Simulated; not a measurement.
# Cl8Na6Mn, PBE: a self-consistent calculation at fixed positions

Program: an electronic-structure code (development build), plane waves with its own PAW datasets. The cell is strained, with displaced atoms. It was generated, and needn't be a real material.

## Input

Lengths are in Å, energies in eV and positions fractional. Keys for the starting density, mixing and convergence are left out.

```yaml
crystal:
  lattice:
    - [-0.139444, 5.652382, 5.720204]
    - [5.655469, -0.059033, 5.639793]
    - [5.657003, 5.573506, -0.060567]
  atoms:
    - { symbol: Cl, position: [0.247875, 0.29332, 0.238474] }
    - { symbol: Cl, position: [0.723506, 0.710114, 0.759185] }
    - { symbol: Na, position: [0.466827, 0.008586, 0.023362] }
    - { symbol: Na, position: [0.517385, 0.987388, 0.521014] }
    - { symbol: Na, position: [0.001257, 0.501936, 0.511204] }
    - { symbol: Na, position: [0.011228, 0.502443, 0.997677] }
    - { symbol: Na, position: [0.528183, 0.48769, 0.989862] }
    - { symbol: Na, position: [0.000936, 0.02682, 0.460415] }
    - { symbol: Cl, position: [0.797242, 0.171341, 0.249263] }
    - { symbol: Cl, position: [0.189229, 0.822306, 0.231615] }
    - { symbol: Cl, position: [0.229461, 0.775955, 0.781819] }
    - { symbol: Cl, position: [0.803135, 0.23979, 0.789753] }
    - { symbol: Cl, position: [0.23317, 0.201214, 0.781066] }
    - { symbol: Cl, position: [0.815666, 0.761663, 0.196714] }
    - { symbol: Mn, position: [0.051933, 0.981706, 0.975774] }
kpoints:
  mp_grid: { grid: [3, 3, 3], shift: [0.0, 0.5, 0.0] }
magnetization:
  spin_polarized: false
scf:
  occupations: { method: fermi_dirac }
  lower_state_search: "off"
hamiltonian:
  pseudopotentials: { kind: paw }
  xc: pbe
basis:
  ecutwfc: 420
```

## Result

- Free energy: -21474.5087 eV per cell, -1431.6339 eV per atom (its zero depends on the PAW datasets)
- Energy extrapolated to zero smearing: -21474.3743 eV per cell
- Valence electrons: 125
- k-points at the start of the run: 14
- Spin: not polarised

Electrons near each atom are the smooth valence density's integral over a sphere (radii in Å: Cl 1.28, Na 1.40, Mn 1.40). The spheres may overlap, only waves up to 11 Å⁻¹ are summed, and the values aren't ionic charges.

| Atom | Electrons |
|---|---|
| Cl 1 | 6.24 |
| Cl 2 | 6.28 |
| Na 3 | 8.21 |
| Na 4 | 8.28 |
| Na 5 | 8.28 |
| Na 6 | 8.24 |
| Na 7 | 8.36 |
| Na 8 | 8.37 |
| Cl 9 | 6.26 |
| Cl 10 | 6.31 |
| Cl 11 | 6.27 |
| Cl 12 | 6.24 |
| Cl 13 | 6.29 |
| Cl 14 | 6.22 |
| Mn 15 | 14.45 |

Long-wave Fourier components of the smooth valence density, as its integral over the cell times exp(-iG·r), in electrons:

| h k l | d, Å | Re | Im |
|---|---|---|---|
| 1 0 0 | 6.688 | 22.4 | -4.99 |
| 0 0 1 | 6.565 | 21.2 | 1.06 |
| 0 1 0 | 6.564 | 19.5 | 0.34 |
| 1 1 1 | 6.474 | 25.1 | -3.67 |
| 0 1 1 | 5.723 | -2.63 | -1.60 |
| 1 1 0 | 5.709 | -1.51 | -6.68 |
| 1 0 1 | 5.641 | -1.40 | -9.39 |
| 1 0 -1 | 4.093 | -1.41 | -1.96 |
| 1 -1 0 | 4.067 | -0.68 | -7.28 |
| 2 1 1 | 4.019 | -0.94 | 3.85 |
| 0 1 -1 | 4.007 | -1.01 | 5.25 |
| 1 2 1 | 3.993 | -2.69 | -5.16 |
| 1 1 2 | 3.970 | -1.02 | 14.0 |
| 1 -1 -1 | 3.494 | 9.50 | -9.37 |

This state isn't known to be the ground state.
